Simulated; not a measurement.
# K2F4Nb2, PBE: a self-consistent calculation at fixed positions

Program: an electronic-structure code (development build), plane waves with its own PAW datasets. The cell is a known structure type with other elements put in, at an estimated volume. It was generated, and needn't be a real material.

## Input

Lengths are in Å, energies in eV and positions fractional. Keys for the starting density, mixing and convergence are left out.

```yaml
crystal:
  lattice:
    - [3.156339, 0.0, 0.0]
    - [-1.57817, 2.733472, 0.0]
    - [0.0, 0.0, 15.455179]
  atoms:
    - { symbol: K, position: [0.0, 0.0, 0.0] }
    - { symbol: K, position: [0.0, 0.0, 0.5] }
    - { symbol: F, position: [0.3333, 0.6667, 0.152] }
    - { symbol: F, position: [0.6666, 0.3333, 0.652] }
    - { symbol: F, position: [0.3333, 0.6667, 0.348] }
    - { symbol: F, position: [0.6667, 0.3334, 0.848] }
    - { symbol: Nb, position: [0.0, 0.0, 0.25] }
    - { symbol: Nb, position: [0.0, 0.0, 0.75] }
kpoints:
  mp_grid: { grid: [7, 7, 2], shift: [0.0, 0.0, 0.0] }
magnetization:
  spin_polarized: false
scf:
  occupations: { method: fermi_dirac }
  lower_state_search: "off"
hamiltonian:
  pseudopotentials: { kind: paw }
  xc: pbe
basis:
  ecutwfc: 420
```

## Result

- Free energy: -15411.9740 eV per cell, -1926.4967 eV per atom (its zero depends on the PAW datasets)
- Energy extrapolated to zero smearing: -15411.8072 eV per cell
- Valence electrons: 72
- k-points at the start of the run: 32
- Spin: not polarised

Electrons near each atom are the smooth valence density's integral over a sphere (radii in Å: K 1.40, F 0.96, Nb 1.40). The spheres may overlap, only waves up to 11 Å⁻¹ are summed, and the values aren't ionic charges.

| Atom | Electrons |
|---|---|
| K 1 | 7.92 |
| K 2 | 7.92 |
| F 3 | 6.68 |
| F 4 | 6.68 |
| F 5 | 6.68 |
| F 6 | 6.68 |
| Nb 7 | 11.15 |
| Nb 8 | 11.15 |

Long-wave Fourier components of the smooth valence density, as its integral over the cell times exp(-iG·r), in electrons:

| h k l | d, Å | Re | Im |
|---|---|---|---|
| 0 0 2 | 7.728 | -16.3 | 0.00 |
| 0 0 4 | 3.864 | 10.6 | 0.00 |
| 0 1 0 | 2.733 | 10.7 | 0.00 |
| 1 0 0 | 2.733 | 10.7 | 0.00 |
| 1 -1 0 | 2.733 | 10.7 | 0.00 |
| 0 1 1 | 2.692 | 14.3 | 0.00 |
| 0 1 -1 | 2.692 | -14.3 | 0.00 |
| 1 0 1 | 2.692 | -14.3 | 0.00 |
| 1 0 -1 | 2.692 | 14.3 | 0.00 |
| 1 -1 1 | 2.692 | 14.3 | 0.00 |
| 1 -1 -1 | 2.692 | -14.3 | 0.00 |
| 0 1 2 | 2.577 | 0.73 | 0.00 |
| 0 1 -2 | 2.577 | 0.74 | 0.00 |
| 1 0 2 | 2.577 | 0.73 | 0.00 |

This state isn't known to be the ground state.
